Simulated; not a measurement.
# Sr4Sn2S8, a composed functional: a self-consistent calculation at fixed positions

Program: an electronic-structure code (development build), plane waves with its own PAW datasets. The cell is strained, with displaced atoms. It was generated, and needn't be a real material.

## Input

Lengths are in Å, energies in eV and positions fractional. Keys for the starting density, mixing and convergence are left out.

```yaml
crystal:
  lattice:
    - [-10.140405, 0.204103, 0.005625]
    - [0.103426, -5.173899, 3.727492]
    - [-0.10751, 5.101537, 3.624482]
  atoms:
    - { symbol: Sr, position: [0.998096, 0.244961, 0.241828] }
    - { symbol: Sr, position: [0.51461, 0.19282, 0.208873] }
    - { symbol: Sr, position: [0.743069, 0.499287, 0.857346] }
    - { symbol: Sr, position: [0.241873, 0.852555, 0.436606] }
    - { symbol: Sn, position: [0.769401, 0.879567, 0.412493] }
    - { symbol: Sn, position: [0.283684, 0.477559, 0.905388] }
    - { symbol: S, position: [0.943184, 0.109078, 0.653613] }
    - { symbol: S, position: [0.045587, 0.656, 0.104763] }
    - { symbol: S, position: [0.537132, 0.065335, 0.657416] }
    - { symbol: S, position: [0.45394, 0.608493, 0.085545] }
    - { symbol: S, position: [0.75184, 0.551588, 0.463102] }
    - { symbol: S, position: [0.236534, 0.400465, 0.396817] }
    - { symbol: S, position: [0.746989, 0.960677, 0.056304] }
    - { symbol: S, position: [0.261899, 0.061351, 0.930717] }
kpoints:
  mp_grid: { grid: [2, 3, 3], shift: [0.0, 0.0, 0.0] }
magnetization:
  spin_polarized: false
scf:
  occupations: { method: fermi_dirac, width: 0.0237 }
  lower_state_search: "off"
hamiltonian:
  pseudopotentials: { kind: paw }
  xc: { exchange: { rpw86: 0.59, pbe: 0.41 }, correlation: pbe }
basis:
  ecutwfc: 420
```

## Result

- Free energy: -33671.0013 eV per cell, -2405.0715 eV per atom (its zero depends on the PAW datasets)
- Energy extrapolated to zero smearing: -33671.0013 eV per cell
- Valence electrons: 116
- k-points at the start of the run: 10
- Spin: not polarised

Electrons near each atom are the smooth valence density's integral over a sphere (radii in Å: Sr 1.40, Sn 1.40, S 1.32). The spheres may overlap, only waves up to 11 Å⁻¹ are summed, and the values aren't ionic charges.

| Atom | Electrons |
|---|---|
| Sr 1 | 8.05 |
| Sr 2 | 8.01 |
| Sr 3 | 8.07 |
| Sr 4 | 8.04 |
| Sn 5 | 12.38 |
| Sn 6 | 12.33 |
| S 7 | 5.27 |
| S 8 | 5.22 |
| S 9 | 5.17 |
| S 10 | 5.59 |
| S 11 | 5.53 |
| S 12 | 5.27 |
| S 13 | 5.36 |
| S 14 | 5.22 |

Long-wave Fourier components of the smooth valence density, as its integral over the cell times exp(-iG·r), in electrons:

| h k l | d, Å | Re | Im |
|---|---|---|---|
| 1 0 0 | 10.134 | -1.19 | 1.18 |
| 0 1 0 | 6.034 | -0.62 | -2.34 |
| 0 0 1 | 5.921 | 2.68 | -12.7 |
| 1 -1 0 | 5.237 | 7.24 | 10.3 |
| 1 0 1 | 5.169 | -3.87 | -15.3 |
| 1 1 0 | 5.134 | -5.45 | 12.2 |
| 0 1 -1 | 5.134 | -18.9 | 0.14 |
| 2 0 0 | 5.067 | -23.7 | 5.44 |
| 1 0 -1 | 5.058 | -8.29 | -7.74 |
| 1 -1 1 | 4.657 | 4.68 | 1.70 |
| 1 1 -1 | 4.506 | -3.32 | 1.02 |
| 2 -1 0 | 3.924 | 7.40 | 16.7 |
| 2 0 1 | 3.898 | 2.59 | -7.73 |
| 2 1 0 | 3.838 | 6.80 | -20.1 |

This state isn't known to be the ground state.
